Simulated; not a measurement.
# Mo2O6Sr2, r2SCAN +U: a self-consistent calculation at fixed positions

Program: an electronic-structure code (development build), plane waves with its own PAW datasets. The cell is a known structure type with other elements put in, at an estimated volume. It was generated, and needn't be a real material.

## Input

Lengths are in Å, energies in eV and positions fractional. Keys for the starting density, mixing and convergence are left out.

```yaml
crystal:
  lattice:
    - [0.0, 3.94562059, 3.94562059]
    - [3.94562059, 0.0, 3.94562059]
    - [3.94562059, 3.94562059, 0.0]
  symmetry: { detect: false, time_reversal: true }
  atoms:
    - { symbol: Mo, position: [0.0, 0.0, 0.0], spin: 2.0 }
    - { symbol: Mo, position: [0.5, 0.5, 0.5], spin: -2.0 }
    - { symbol: O, position: [0.75, 0.25, 0.25] }
    - { symbol: O, position: [0.25, 0.75, 0.75] }
    - { symbol: O, position: [0.25, 0.75, 0.25] }
    - { symbol: O, position: [0.75, 0.25, 0.75] }
    - { symbol: O, position: [0.25, 0.25, 0.75] }
    - { symbol: O, position: [0.75, 0.75, 0.25] }
    - { symbol: Sr, position: [0.25, 0.25, 0.25] }
    - { symbol: Sr, position: [0.75, 0.75, 0.75] }
kpoints:
  mp_grid: { grid: [4, 4, 4], shift: [0.0, 0.0, 0.0] }
magnetization:
  spin_polarized: true
scf:
  occupations: { method: fermi_dirac }
  lower_state_search: "off"
hamiltonian:
  pseudopotentials: { kind: paw }
  xc: r2scan
  hubbard:
    projectors: all-electron-ortho-atomic
    sites: [{ l: d, u_eff: 1.63, site: 0 }, { l: d, u_eff: 1.63, site: 1 }]
basis:
  ecutwfc: 500
```

## Result

- Free energy: -20464.0863 eV per cell, -2046.4086 eV per atom (its zero depends on the PAW datasets)
- Energy extrapolated to zero smearing: -20464.0326 eV per cell
- Valence electrons: 84
- k-points at the start of the run: 36
- Spin: collinear
- Total spin moment of the cell: about 0.0 μB

Electrons near each atom are the smooth valence density's integral over a sphere (radii in Å: Mo 1.40, O 0.95, Sr 1.40). The spheres may overlap, only waves up to 11 Å⁻¹ are summed, and the values aren't ionic charges. The spin moments are the program's own, from other spheres that don't overlap.

| Atom | Electrons | Spin moment, μB |
|---|---|---|
| Mo 1 | 13.49 | 0.82 |
| Mo 2 | 13.49 | -0.82 |
| O 3 | 5.82 | 0.00 |
| O 4 | 5.82 | 0.00 |
| O 5 | 5.82 | 0.00 |
| O 6 | 5.82 | 0.00 |
| O 7 | 5.82 | 0.00 |
| O 8 | 5.82 | 0.00 |
| Sr 9 | 8.03 | 0.00 |
| Sr 10 | 8.03 | 0.00 |

Long-wave Fourier components of the smooth valence density, as its integral over the cell times exp(-iG·r), in electrons:

| h k l | d, Å | Re | Im |
|---|---|---|---|
| 0 1 1 | 3.946 | 17.2 | 0.00 |
| 1 0 1 | 3.946 | 17.2 | 0.00 |
| 1 1 0 | 3.946 | 17.2 | 0.00 |
| 0 1 -1 | 2.790 | 13.8 | 0.00 |
| 1 0 -1 | 2.790 | 13.9 | 0.00 |
| 1 1 2 | 2.790 | 13.8 | 0.00 |
| 1 2 1 | 2.790 | 13.8 | 0.00 |
| 1 -1 0 | 2.790 | 13.9 | 0.00 |
| 2 1 1 | 2.790 | 13.9 | 0.00 |
| 2 2 2 | 2.278 | -16.9 | 0.00 |
| 0 0 2 | 2.278 | -16.9 | 0.00 |
| 0 2 0 | 2.278 | -16.9 | 0.00 |
| 2 0 0 | 2.278 | -16.8 | 0.00 |
| 0 2 2 | 1.973 | 30.8 | 0.00 |

This state isn't known to be the ground state.
